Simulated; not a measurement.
# In4Ca2Au2, HSE06: a self-consistent calculation at fixed positions

Program: an electronic-structure code (development build), plane waves with its own PAW datasets. The cell is a crystal's, with a point defect. It was generated, and needn't be a real material.

## Input

Lengths are in Å, energies in eV and positions fractional. Keys for the starting density, mixing and convergence are left out.

```yaml
crystal:
  lattice:
    - [4.461972, 0.011357, -0.017401]
    - [2.217612, -5.271123, -0.027176]
    - [0.028968, -0.026117, -7.441859]
  atoms:
    - { symbol: In, position: [0.35356, 0.268363, 0.950258] }
    - { symbol: Ca, position: [0.634713, 0.741191, 0.448894] }
    - { symbol: In, position: [0.628931, 0.719867, 0.040963] }
    - { symbol: In, position: [0.360689, 0.274443, 0.546518] }
    - { symbol: Au, position: [0.801891, 0.419218, 0.755229] }
    - { symbol: Au, position: [0.219266, 0.578159, 0.248523] }
    - { symbol: Ca, position: [0.069586, 0.853006, 0.759819] }
    - { symbol: In, position: [0.921194, 0.133546, 0.249681] }
kpoints:
  mp_grid: { grid: [3, 2, 2], shift: [0, 0, 0] }
magnetization:
  spin_polarized: false
scf:
  occupations: { method: fermi_dirac }
hamiltonian:
  pseudopotentials: { kind: paw }
  xc: hse06
basis:
  ecutwfc: 420
```

## Result

The hybrid ran on the mesh above. Its free energy and density were then corrected to a 5×4×3 mesh, by adding the change that a PBE run showed between the two meshes.

- Free energy: -52348.8949 eV per cell, -6543.6119 eV per atom (its zero depends on the PAW datasets)
- Valence electrons: 110
- k-points at the start of the run: 8
- Spin: not polarised

Electrons near each atom are the smooth valence density's integral over a sphere (radii in Å: In 1.40, Ca 1.40, Au 1.40). The spheres may overlap, only waves up to 11 Å⁻¹ are summed, and the values aren't ionic charges.

| Atom | Electrons |
|---|---|
| In 1 | 11.57 |
| Ca 2 | 8.64 |
| In 3 | 11.62 |
| In 4 | 11.62 |
| Au 5 | 18.08 |
| Au 6 | 18.03 |
| Ca 7 | 8.47 |
| In 8 | 11.37 |

Long-wave Fourier components of the smooth valence density, as the integral over the cell of the density times exp(-iG·r), in electrons:

| h k l | d, Å | Re | Im |
|---|---|---|---|
| 0 0 1 | 7.442 | 4.13 | -1.69 |
| 0 1 0 | 5.277 | -21.8 | -4.59 |
| 0 1 1 | 4.319 | 10.6 | 0.44 |
| 0 1 -1 | 4.290 | -13.1 | 4.87 |
| 1 0 0 | 4.117 | -0.94 | -1.64 |
| 1 1 0 | 4.102 | -1.67 | 0.69 |
| 0 0 2 | 3.721 | -15.2 | 1.32 |
| 1 0 1 | 3.609 | -12.9 | 0.97 |
| 1 1 1 | 3.608 | 12.8 | -8.25 |
| 1 0 -1 | 3.596 | 11.1 | 2.07 |
| 1 1 -1 | 3.578 | -13.8 | 1.73 |
| 0 1 2 | 3.051 | 9.62 | 0.42 |
| 0 1 -2 | 3.031 | 8.77 | -0.69 |
| 1 1 2 | 2.770 | -30.8 | 0.70 |

This state isn't known to be the ground state.
